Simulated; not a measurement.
# La2Ge4Si2Li, r2SCAN: a self-consistent calculation at fixed positions

Program: an electronic-structure code (development build), plane waves with its own PAW datasets. The cell is strained, with displaced atoms. It was generated, and needn't be a real material.

## Input

Lengths are in Å, energies in eV and positions fractional. Keys for the starting density, mixing and convergence are left out.

```yaml
crystal:
  lattice:
    - [4.145701, 0.005744, -0.000151]
    - [2.058257, -10.492553, 0.001195]
    - [0.00016, 0.000527, -4.361374]
  atoms:
    - { symbol: La, position: [0.183375, 0.673544, 0.02718] }
    - { symbol: La, position: [0.842008, 0.32859, 0.977664] }
    - { symbol: Ge, position: [0.04709, 0.888848, 0.481342] }
    - { symbol: Ge, position: [0.995466, 0.106951, 0.512413] }
    - { symbol: Ge, position: [0.42782, 0.095406, 0.987113] }
    - { symbol: Ge, position: [0.530969, 0.885174, 0.032014] }
    - { symbol: Si, position: [0.279327, 0.429266, 0.460634] }
    - { symbol: Si, position: [0.751351, 0.572169, 0.477696] }
    - { symbol: Li, position: [0.002658, 0.977334, 0.028011] }
kpoints:
  mp_grid: { grid: [5, 2, 4], shift: [0.5, 0.0, 0.0] }
magnetization:
  spin_polarized: false
scf:
  occupations: { method: fermi_dirac, width: 0.0776 }
  lower_state_search: "off"
hamiltonian:
  pseudopotentials: { kind: paw }
  xc: r2scan
basis:
  ecutwfc: 500
```

## Result

- Free energy: -31226.4916 eV per cell, -3469.6102 eV per atom (its zero depends on the PAW datasets)
- Energy extrapolated to zero smearing: -31226.4643 eV per cell
- Valence electrons: 89
- k-points at the start of the run: 22
- Spin: not polarised

Electrons near each atom are the smooth valence density's integral over a sphere (radii in Å: La 1.40, Ge 1.40, Si 1.40, Li 1.40). The spheres may overlap, only waves up to 11 Å⁻¹ are summed, and the values aren't ionic charges.

| Atom | Electrons |
|---|---|
| La 1 | 8.27 |
| La 2 | 8.20 |
| Ge 3 | 13.09 |
| Ge 4 | 13.01 |
| Ge 5 | 13.15 |
| Ge 6 | 13.23 |
| Si 7 | 3.26 |
| Si 8 | 3.27 |
| Li 9 | 3.88 |

Long-wave Fourier components of the smooth valence density, as its integral over the cell times exp(-iG·r), in electrons:

| h k l | d, Å | Re | Im |
|---|---|---|---|
| 0 1 0 | 10.495 | 29.1 | 2.08 |
| 0 2 0 | 5.248 | 7.88 | 1.62 |
| 0 0 1 | 4.361 | 10.6 | -3.32 |
| 1 0 0 | 4.069 | 8.44 | -6.17 |
| 1 1 0 | 4.065 | 5.85 | -6.44 |
| 0 1 -1 | 4.028 | -4.59 | 1.94 |
| 0 1 1 | 4.027 | 5.40 | 0.24 |
| 1 -1 0 | 3.571 | -4.25 | -2.62 |
| 1 2 0 | 3.562 | -9.30 | -2.40 |
| 0 3 0 | 3.498 | -7.02 | -1.27 |
| 0 2 -1 | 3.355 | -7.86 | 1.67 |
| 0 2 1 | 3.354 | -0.33 | 0.46 |
| 1 0 1 | 2.975 | -31.8 | 0.33 |
| 1 0 -1 | 2.975 | -30.2 | -0.85 |

This state isn't known to be the ground state.
